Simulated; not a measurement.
# SCSiH5Cl, a composed functional: a self-consistent calculation at fixed positions

Program: an electronic-structure code (development build), plane waves with its own PAW datasets. The system is an isolated atom, molecule or cluster in a periodic box.

## Input

Lengths are in Å, energies in eV and positions fractional. Keys for the starting density, mixing and convergence are left out.

```yaml
crystal:
  lattice:
    - [12.562187, 0.0, 0.0]
    - [0.0, 12.03559, 0.0]
    - [0.0, 0.0, 11.941526]
  atoms:
    - { symbol: S, position: [0.48269524, 0.568807186, 0.457693228] }
    - { symbol: C, position: [0.394064346, 0.565773377, 0.575048636] }
    - { symbol: Si, position: [0.573732434, 0.429054527, 0.503670122] }
    - { symbol: H, position: [0.33788559, 0.49950359, 0.568808015] }
    - { symbol: H, position: [0.442276814, 0.565708491, 0.644552795] }
    - { symbol: H, position: [0.348114884, 0.647330789, 0.574666048] }
    - { symbol: H, position: [0.51734471, 0.360340568, 0.564526366] }
    - { symbol: H, position: [0.66211441, 0.473517641, 0.567559641] }
    - { symbol: Cl, position: [0.639901591, 0.352669211, 0.355447205] }
kpoints:
  mp_grid: { grid: [1, 1, 1], shift: [0.0, 0.0, 0.0] }
magnetization:
  spin_polarized: false
scf:
  occupations: { method: fermi_dirac }
  lower_state_search: "off"
hamiltonian:
  pseudopotentials: { kind: paw }
  xc: { exchange: { rpbe: 0.36, slater: 0.64 }, correlation: pbe }
basis:
  ecutwfc: 420
```

## Result

- Free energy: -2849.2717 eV per cell, -316.5857 eV per atom (its zero depends on the PAW datasets)
- Energy extrapolated to zero smearing: -2849.2717 eV per cell
- Valence electrons: 26
- k-points at the start of the run: 1
- Spin: not polarised

Electrons near each atom are the smooth valence density's integral over a sphere (radii in Å: S 1.32, C 1.06, Si 1.40, H 0.66, Cl 1.28). The spheres may overlap, only waves up to 11 Å⁻¹ are summed, and the values aren't ionic charges.

| Atom | Electrons |
|---|---|
| S 1 | 5.64 |
| C 2 | 4.56 |
| Si 3 | 4.22 |
| H 4 | 0.89 |
| H 5 | 0.95 |
| H 6 | 0.80 |
| H 7 | 0.82 |
| H 8 | 0.73 |
| Cl 9 | 6.20 |

Long-wave Fourier components of the smooth valence density, as its integral over the cell times exp(-iG·r), in electrons:

| h k l | d, Å | Re | Im |
|---|---|---|---|
| 1 0 0 | 12.562 | -19.8 | 2.90 |
| 0 1 0 | 12.036 | -20.1 | -2.77 |
| 0 0 1 | 11.941 | -20.8 | -2.76 |
| 1 1 0 | 8.691 | 22.3 | 0.11 |
| 1 -1 0 | 8.691 | 8.79 | -2.18 |
| 1 0 1 | 8.655 | 21.5 | 0.42 |
| 1 0 -1 | 8.655 | 10.9 | -2.91 |
| 0 1 1 | 8.477 | 12.1 | 1.87 |
| 0 1 -1 | 8.477 | 20.9 | 0.11 |
| 1 1 1 | 7.027 | -18.5 | -2.69 |
| 1 1 -1 | 7.027 | -16.8 | 2.83 |
| 1 -1 1 | 7.027 | -14.2 | 2.03 |
| 1 -1 -1 | 7.027 | -2.24 | -1.33 |
| 2 0 0 | 6.281 | 6.83 | -2.51 |

This state isn't known to be the ground state.
